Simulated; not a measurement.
# Ge2Ca4, r2SCAN: a self-consistent calculation at fixed positions

Program: an electronic-structure code (development build), plane waves with its own PAW datasets. The cell is strained, with displaced atoms. It was generated, and needn't be a real material.

## Input

Lengths are in Å, energies in eV and positions fractional. Keys for the starting density, mixing and convergence are left out.

```yaml
crystal:
  lattice:
    - [2.639504, 4.828486, -0.01749]
    - [-2.813096, 4.928709, 0.078055]
    - [-0.124415, 0.045534, 7.1495]
  atoms:
    - { symbol: Ge, position: [0.355545, 0.313018, 0.275934] }
    - { symbol: Ge, position: [0.660091, 0.678872, 0.740668] }
    - { symbol: Ca, position: [0.052355, 0.938634, 0.046743] }
    - { symbol: Ca, position: [0.996, 0.020099, 0.545246] }
    - { symbol: Ca, position: [0.339451, 0.329123, 0.769744] }
    - { symbol: Ca, position: [0.647018, 0.676817, 0.293183] }
kpoints:
  mp_grid: { grid: [4, 4, 3], shift: [0.0, 0.0, 0.5] }
magnetization:
  spin_polarized: false
scf:
  occupations: { method: fermi_dirac }
  lower_state_search: "off"
hamiltonian:
  pseudopotentials: { kind: paw }
  xc: r2scan
basis:
  ecutwfc: 500
```

## Result

- Free energy: -15895.4309 eV per cell, -2649.2385 eV per atom (its zero depends on the PAW datasets)
- Energy extrapolated to zero smearing: -15895.4183 eV per cell
- Valence electrons: 68
- k-points at the start of the run: 26
- Spin: not polarised

Electrons near each atom are the smooth valence density's integral over a sphere (radii in Å: Ge 1.40, Ca 1.40). The spheres may overlap, only waves up to 11 Å⁻¹ are summed, and the values aren't ionic charges.

| Atom | Electrons |
|---|---|
| Ge 1 | 12.74 |
| Ge 2 | 12.75 |
| Ca 3 | 8.32 |
| Ca 4 | 8.34 |
| Ca 5 | 8.36 |
| Ca 6 | 8.38 |

Long-wave Fourier components of the smooth valence density, as the integral over the cell of the density times exp(-iG·r), in electrons:

| h k l | d, Å | Re | Im |
|---|---|---|---|
| 0 0 1 | 7.146 | -4.18 | 0.32 |
| 1 1 0 | 4.876 | -4.42 | -0.22 |
| 0 1 0 | 4.830 | -2.42 | 1.76 |
| 1 0 0 | 4.685 | -7.83 | -1.88 |
| 0 1 1 | 4.071 | -6.73 | 1.17 |
| 1 1 1 | 4.050 | 9.50 | 1.41 |
| 1 1 -1 | 4.006 | -6.18 | 3.32 |
| 1 0 -1 | 3.962 | 9.76 | -4.75 |
| 0 1 -1 | 3.936 | 8.53 | 2.76 |
| 1 0 1 | 3.875 | -6.23 | -2.27 |
| 0 0 2 | 3.573 | -21.7 | 0.12 |
| 0 1 2 | 2.924 | 24.0 | -6.87 |
| 1 1 2 | 2.898 | 20.6 | -9.16 |
| 1 0 -2 | 2.875 | 23.4 | 7.91 |

This state isn't known to be the ground state.
